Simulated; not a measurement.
# CNOSeF4H, PBEsol: a self-consistent calculation at fixed positions

Program: an electronic-structure code (development build), plane waves with its own PAW datasets. The system is an isolated atom, molecule or cluster in a periodic box.

## Input

Lengths are in Å, energies in eV and positions fractional. Keys for the starting density, mixing and convergence are left out.

```yaml
crystal:
  lattice:
    - [15.273592, 0.0, 0.0]
    - [0.0, 14.968949, 0.0]
    - [0.0, 0.0, 15.623017]
  atoms:
    - { symbol: C, position: [0.553249251, 0.571572859, 0.542189093] }
    - { symbol: "N", position: [0.553490126, 0.473803664, 0.545841989] }
    - { symbol: O, position: [0.540036016, 0.444695281, 0.465915065] }
    - { symbol: Se, position: [0.425532154, 0.397977448, 0.450543556] }
    - { symbol: F, position: [0.565727411, 0.600346148, 0.618684126] }
    - { symbol: F, position: [0.609960479, 0.602022552, 0.487116806] }
    - { symbol: F, position: [0.469124854, 0.599071348, 0.514548676] }
    - { symbol: H, position: [0.506082897, 0.45149196, 0.583742166] }
    - { symbol: F, position: [0.390039521, 0.483123605, 0.381315874] }
kpoints:
  mp_grid: { grid: [1, 1, 1], shift: [0.0, 0.0, 0.0] }
magnetization:
  spin_polarized: false
scf:
  occupations: { method: gaussian, width: 0.1196 }
  lower_state_search: "off"
hamiltonian:
  pseudopotentials: { kind: paw }
  xc: pbesol
basis:
  ecutwfc: 420
```

## Result

- Free energy: -9821.9220 eV per cell, -1091.3247 eV per atom (its zero depends on the PAW datasets)
- Energy extrapolated to zero smearing: -9821.9220 eV per cell
- Valence electrons: 60
- k-points at the start of the run: 1
- Spin: not polarised

Electrons near each atom are the smooth valence density's integral over a sphere (radii in Å: C 1.06, N 1.02, O 0.95, Se 1.40, F 0.96, H 0.66). The spheres may overlap, only waves up to 11 Å⁻¹ are summed, and the values aren't ionic charges.

| Atom | Electrons |
|---|---|
| C 1 | 6.00 |
| N 2 | 5.73 |
| O 3 | 5.84 |
| Se 4 | 15.41 |
| F 5 | 6.91 |
| F 6 | 6.89 |
| F 7 | 6.79 |
| H 8 | 1.00 |
| F 9 | 6.68 |

Long-wave Fourier components of the smooth valence density, as its integral over the cell times exp(-iG·r), in electrons:

| h k l | d, Å | Re | Im |
|---|---|---|---|
| 0 0 1 | 15.623 | -54.0 | -3.21 |
| 1 0 0 | 15.274 | -52.8 | -1.17 |
| 0 1 0 | 14.969 | -51.1 | 0.85 |
| 1 0 1 | 10.921 | 40.7 | 2.50 |
| 1 0 -1 | 10.921 | 54.7 | -1.44 |
| 0 1 1 | 10.809 | 39.2 | 2.68 |
| 0 1 -1 | 10.809 | 52.4 | -3.64 |
| 1 1 0 | 10.691 | 37.2 | 0.46 |
| 1 -1 0 | 10.691 | 52.6 | 1.84 |
| 1 1 1 | 8.823 | -21.5 | -1.54 |
| 1 1 -1 | 8.823 | -45.7 | 1.26 |
| 1 -1 1 | 8.823 | -47.1 | -3.32 |
| 1 -1 -1 | 8.823 | -47.6 | 1.79 |
| 0 0 2 | 7.811 | 39.0 | 5.90 |

This state isn't known to be the ground state.
